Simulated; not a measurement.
# Na8Cl8, PBE: a self-consistent calculation at fixed positions

Program: an electronic-structure code (development build), plane waves with its own PAW datasets. The cell is a crystal's, with a point defect. It was generated, and needn't be a real material.

## Input

Lengths are in Å, energies in eV and positions fractional. Keys for the starting density, mixing and convergence are left out.

```yaml
crystal:
  lattice:
    - [-5.808322, -5.574083, -0.016532]
    - [2.997451, -0.068491, 8.67567]
    - [-5.788707, -0.003083, 5.715049]
  atoms:
    - { symbol: Na, position: [0.028787, 0.026325, 0.949095] }
    - { symbol: Na, position: [0.489952, 0.975229, 0.511454] }
    - { symbol: Cl, position: [0.980932, 0.993533, 0.51434] }
    - { symbol: Na, position: [0.031765, 0.5018, 0.236315] }
    - { symbol: Na, position: [0.492748, 0.991125, 0.012618] }
    - { symbol: Na, position: [0.49143, 0.464682, 0.76991] }
    - { symbol: Na, position: [0.004133, 0.511465, 0.770168] }
    - { symbol: Na, position: [0.492803, 0.479503, 0.263772] }
    - { symbol: Cl, position: [0.545576, 0.272897, 0.097185] }
    - { symbol: Cl, position: [0.985415, 0.220575, 0.662389] }
    - { symbol: Cl, position: [0.468274, 0.260239, 0.637322] }
    - { symbol: Cl, position: [0.48763, 0.731908, 0.374436] }
    - { symbol: Cl, position: [0.945666, 0.204967, 0.173027] }
    - { symbol: Cl, position: [0.017238, 0.755079, 0.865306] }
    - { symbol: Cl, position: [0.470822, 0.725911, 0.891305] }
    - { symbol: Na, position: [0.998949, 0.777814, 0.371369] }
kpoints:
  mp_grid: { grid: [3, 3, 4], shift: [0.5, 0.0, 0.5] }
magnetization:
  spin_polarized: false
scf:
  occupations: { method: fermi_dirac }
  lower_state_search: "off"
hamiltonian:
  pseudopotentials: { kind: paw }
  xc: pbe
basis:
  ecutwfc: 420
```

## Result

- Free energy: -20548.7499 eV per cell, -1284.2969 eV per atom (its zero depends on the PAW datasets)
- Energy extrapolated to zero smearing: -20548.7169 eV per cell
- Valence electrons: 128
- k-points at the start of the run: 18
- Spin: not polarised

Electrons near each atom are the smooth valence density's integral over a sphere (radii in Å: Na 1.40, Cl 1.28). The spheres may overlap, only waves up to 11 Å⁻¹ are summed, and the values aren't ionic charges.

| Atom | Electrons |
|---|---|
| Na 1 | 8.37 |
| Na 2 | 8.29 |
| Cl 3 | 6.18 |
| Na 4 | 8.28 |
| Na 5 | 8.20 |
| Na 6 | 8.25 |
| Na 7 | 8.31 |
| Na 8 | 8.24 |
| Cl 9 | 6.23 |
| Cl 10 | 6.24 |
| Cl 11 | 6.26 |
| Cl 12 | 6.22 |
| Cl 13 | 6.24 |
| Cl 14 | 6.23 |
| Cl 15 | 6.23 |
| Na 16 | 8.21 |

Long-wave Fourier components of the smooth valence density, as its integral over the cell times exp(-iG·r), in electrons:

| h k l | d, Å | Re | Im |
|---|---|---|---|
| 1 0 1 | 6.960 | 2.91 | 1.42 |
| 0 1 1 | 6.894 | 1.14 | -2.02 |
| 0 1 0 | 6.713 | -0.27 | 0.33 |
| 1 -1 0 | 6.608 | 0.08 | -0.96 |
| 1 0 0 | 5.605 | -0.17 | -3.27 |
| 0 0 1 | 5.253 | 3.36 | 2.05 |
| 1 1 1 | 5.230 | 4.20 | -3.55 |
| 1 -1 1 | 4.513 | -0.44 | 2.79 |
| 0 2 1 | 4.462 | 5.70 | -3.63 |
| 1 -2 0 | 4.139 | -3.49 | 7.88 |
| 1 1 2 | 4.067 | -5.39 | 2.05 |
| 2 -1 1 | 3.891 | 1.26 | 0.34 |
| 1 -2 -1 | 3.856 | 13.6 | -4.28 |
| 2 0 1 | 3.815 | -1.03 | -3.86 |

This state isn't known to be the ground state.
